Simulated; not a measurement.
# DyW, PBE: a self-consistent calculation at fixed positions

Program: an electronic-structure code (development build), plane waves with its own PAW datasets. The cell is a known structure type with other elements put in, at an estimated volume. It was generated, and needn't be a real material.

## Input

Lengths are in Å, energies in eV and positions fractional. Keys for the starting density, mixing and convergence are left out.

```yaml
crystal:
  lattice:
    - [0.0, 2.769757, 2.769757]
    - [2.769757, 0.0, 2.769757]
    - [2.769757, 2.769757, 0.0]
  atoms:
    - { symbol: Dy, position: [0.0, 0.0, 0.0] }
    - { symbol: W, position: [0.5, 0.5, 0.5] }
kpoints:
  mp_grid: { grid: [6, 6, 6], shift: [0.0, 0.0, 0.0] }
magnetization:
  spin_polarized: false
scf:
  occupations: { method: fermi_dirac }
  lower_state_search: "off"
hamiltonian:
  pseudopotentials: { kind: paw }
  xc: pbe
basis:
  ecutwfc: 420
```

## Result

- Free energy: -20983.6663 eV per cell, -10491.8332 eV per atom (its zero depends on the PAW datasets)
- Energy extrapolated to zero smearing: -20983.4047 eV per cell
- Valence electrons: 34
- k-points at the start of the run: 16
- Spin: not polarised

Electrons near each atom are the smooth valence density's integral over a sphere (radii in Å: Dy 1.40, W 1.40). The spheres may overlap, only waves up to 11 Å⁻¹ are summed, and the values aren't ionic charges.

| Atom | Electrons |
|---|---|
| Dy 1 | 18.39 |
| W 2 | 12.46 |

Long-wave Fourier components of the smooth valence density, as its integral over the cell times exp(-iG·r), in electrons:

| h k l | d, Å | Re | Im |
|---|---|---|---|
| 0 0 1 | 3.198 | 5.39 | 0.00 |
| 0 1 0 | 3.198 | 5.39 | 0.00 |
| 1 0 0 | 3.198 | 5.39 | 0.00 |
| 1 1 1 | 3.198 | 5.39 | 0.00 |
| 0 1 1 | 2.770 | 18.5 | 0.00 |
| 1 0 1 | 2.770 | 18.5 | 0.00 |
| 1 1 0 | 2.770 | 18.5 | 0.00 |
| 0 1 -1 | 1.958 | 12.1 | 0.00 |
| 1 0 -1 | 1.958 | 12.1 | 0.00 |
| 1 1 2 | 1.958 | 12.1 | 0.00 |
| 1 2 1 | 1.958 | 12.1 | 0.00 |
| 1 -1 0 | 1.958 | 12.1 | 0.00 |
| 2 1 1 | 1.958 | 12.1 | 0.00 |
| 0 1 2 | 1.670 | 4.04 | 0.00 |

This state isn't known to be the ground state.
